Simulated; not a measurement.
# LaO6Ba2Ru, r2SCAN0: a self-consistent calculation at fixed positions

Program: an electronic-structure code (development build), plane waves with its own PAW datasets. The cell matches entry 1534851 of the Crystallography Open Database, at 1.016 times its volume per atom.

## Input

Lengths are in Å, energies in eV and positions fractional. Keys for the starting density, mixing and convergence are left out.

```yaml
crystal:
  lattice:
    - [3.004853, 3.056117, 4.291425]
    - [3.00804, -3.035165, 4.291425]
    - [6.062328, 0.0, 0.0]
  atoms:
    - { symbol: La, position: [0.5, 0.5, 0.0] }
    - { symbol: O, position: [0.207, 0.749, 0.296] }
    - { symbol: O, position: [0.793, 0.251, 0.704] }
    - { symbol: O, position: [0.803, 0.247, 0.236] }
    - { symbol: O, position: [0.197, 0.753, 0.764] }
    - { symbol: Ba, position: [0.752, 0.74, 0.258] }
    - { symbol: Ba, position: [0.248, 0.26, 0.742] }
    - { symbol: Ru, position: [0.0, 0.0, 0.5] }
    - { symbol: O, position: [0.262, 0.188, 0.278] }
    - { symbol: O, position: [0.738, 0.812, 0.722] }
kpoints:
  mp_grid: { grid: [2, 2, 2], shift: [0, 0, 0] }
magnetization:
  spin_polarized: false
scf:
  occupations: { method: fermi_dirac }
hamiltonian:
  pseudopotentials: { kind: paw }
  xc: r2scan0
basis:
  ecutwfc: 500
```

## Result

The hybrid ran on the mesh above. Its free energy and density were then corrected to a 4×4×4 mesh, by adding the change that an r2SCAN run showed between the two meshes.

- Free energy: -27500.5073 eV per cell, -2750.0507 eV per atom (its zero depends on the PAW datasets)
- Valence electrons: 83
- k-points at the start of the run: 8
- Spin: not polarised

Electrons near each atom are the smooth valence density's integral over a sphere (radii in Å: La 1.40, O 0.95, Ba 1.40, Ru 1.40). The spheres may overlap, only waves up to 11 Å⁻¹ are summed, and the values aren't ionic charges.

| Atom | Electrons |
|---|---|
| La 1 | 8.35 |
| O 2 | 5.72 |
| O 3 | 5.72 |
| O 4 | 5.71 |
| O 5 | 5.71 |
| Ba 6 | 7.31 |
| Ba 7 | 7.31 |
| Ru 8 | 15.72 |
| O 9 | 5.72 |
| O 10 | 5.72 |

Long-wave Fourier components of the smooth valence density, as the integral over the cell of the density times exp(-iG·r), in electrons:

| h k l | d, Å | Re | Im |
|---|---|---|---|
| 1 0 0 | 4.973 | 11.5 | 0.00 |
| 0 0 1 | 4.965 | -10.3 | 0.00 |
| 0 1 0 | 4.962 | 9.06 | 0.00 |
| 1 1 1 | 4.938 | -9.67 | 0.00 |
| 0 1 1 | 4.298 | -18.0 | 0.00 |
| 1 0 1 | 4.296 | -17.8 | 0.00 |
| 1 1 0 | 4.291 | 17.6 | 0.00 |
| 1 0 -1 | 3.046 | -12.0 | 0.00 |
| 1 -1 0 | 3.046 | 11.1 | 0.00 |
| 0 1 -1 | 3.040 | -12.5 | 0.00 |
| 2 1 1 | 3.033 | -12.3 | 0.00 |
| 1 1 2 | 3.031 | 11.7 | 0.00 |
| 1 2 1 | 3.028 | -12.3 | 0.00 |
| 1 -1 -1 | 2.598 | -1.71 | 0.00 |

This state isn't known to be the ground state.
